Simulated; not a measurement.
# Fe2Sb4, r2SCAN: a self-consistent calculation at fixed positions

Program: an electronic-structure code (development build), plane waves with its own PAW datasets. The cell matches entry 9012540 of the Crystallography Open Database, at 1.041 times its volume per atom.

## Input

Lengths are in Å, energies in eV and positions fractional. Keys for the starting density, mixing and convergence are left out.

```yaml
crystal:
  lattice:
    - [5.91202907, 0.0, 0.0]
    - [0.0, 6.62640262, 0.0]
    - [0.0, 0.0, 3.2407301]
  atoms:
    - { symbol: Fe, position: [0.0, 0.0, 0.0] }
    - { symbol: Fe, position: [0.5, 0.5, 0.5] }
    - { symbol: Sb, position: [0.1875, 0.3579, 0.0027] }
    - { symbol: Sb, position: [0.8125, 0.6421, 0.0027] }
    - { symbol: Sb, position: [0.3125, 0.8579, 0.5027] }
    - { symbol: Sb, position: [0.6875, 0.1421, 0.5027] }
kpoints:
  mp_grid: { grid: [3, 3, 6], shift: [0.5, 0.5, 0.5] }
magnetization:
  spin_polarized: false
scf:
  occupations: { method: gaussian, width: 0.285 }
  lower_state_search: "off"
hamiltonian:
  pseudopotentials: { kind: paw }
  xc: r2scan
basis:
  ecutwfc: 500
```

## Result

- Free energy: -34967.3131 eV per cell, -5827.8855 eV per atom (its zero depends on the PAW datasets)
- Energy extrapolated to zero smearing: -34967.2744 eV per cell
- Valence electrons: 92
- k-points at the start of the run: 12
- Spin: not polarised

Electrons near each atom are the smooth valence density's integral over a sphere (radii in Å: Fe 1.40, Sb 1.40). The spheres may overlap, only waves up to 11 Å⁻¹ are summed, and the values aren't ionic charges.

| Atom | Electrons |
|---|---|
| Fe 1 | 15.80 |
| Fe 2 | 15.80 |
| Sb 3 | 13.16 |
| Sb 4 | 13.16 |
| Sb 5 | 13.16 |
| Sb 6 | 13.16 |

Long-wave Fourier components of the smooth valence density, as its integral over the cell times exp(-iG·r), in electrons:

| h k l | d, Å | Re | Im |
|---|---|---|---|
| 1 1 0 | 4.412 | 16.3 | 0.00 |
| 1 -1 0 | 4.412 | 16.3 | 0.00 |
| 0 2 0 | 3.313 | 16.0 | 0.00 |
| 2 0 0 | 2.956 | -2.03 | 0.00 |
| 0 1 1 | 2.911 | 0.90 | 0.37 |
| 0 1 -1 | 2.911 | 0.90 | -0.37 |
| 1 2 0 | 2.890 | 30.9 | 0.00 |
| 1 -2 0 | 2.890 | -30.9 | 0.00 |
| 1 0 1 | 2.842 | 35.4 | -0.22 |
| 1 0 -1 | 2.842 | 35.4 | 0.22 |
| 2 1 0 | 2.700 | -17.8 | 0.00 |
| 2 -1 0 | 2.700 | 17.8 | 0.00 |
| 1 1 1 | 2.612 | -22.5 | 0.38 |
| 1 1 -1 | 2.612 | -22.5 | -0.38 |

This state isn't known to be the ground state.
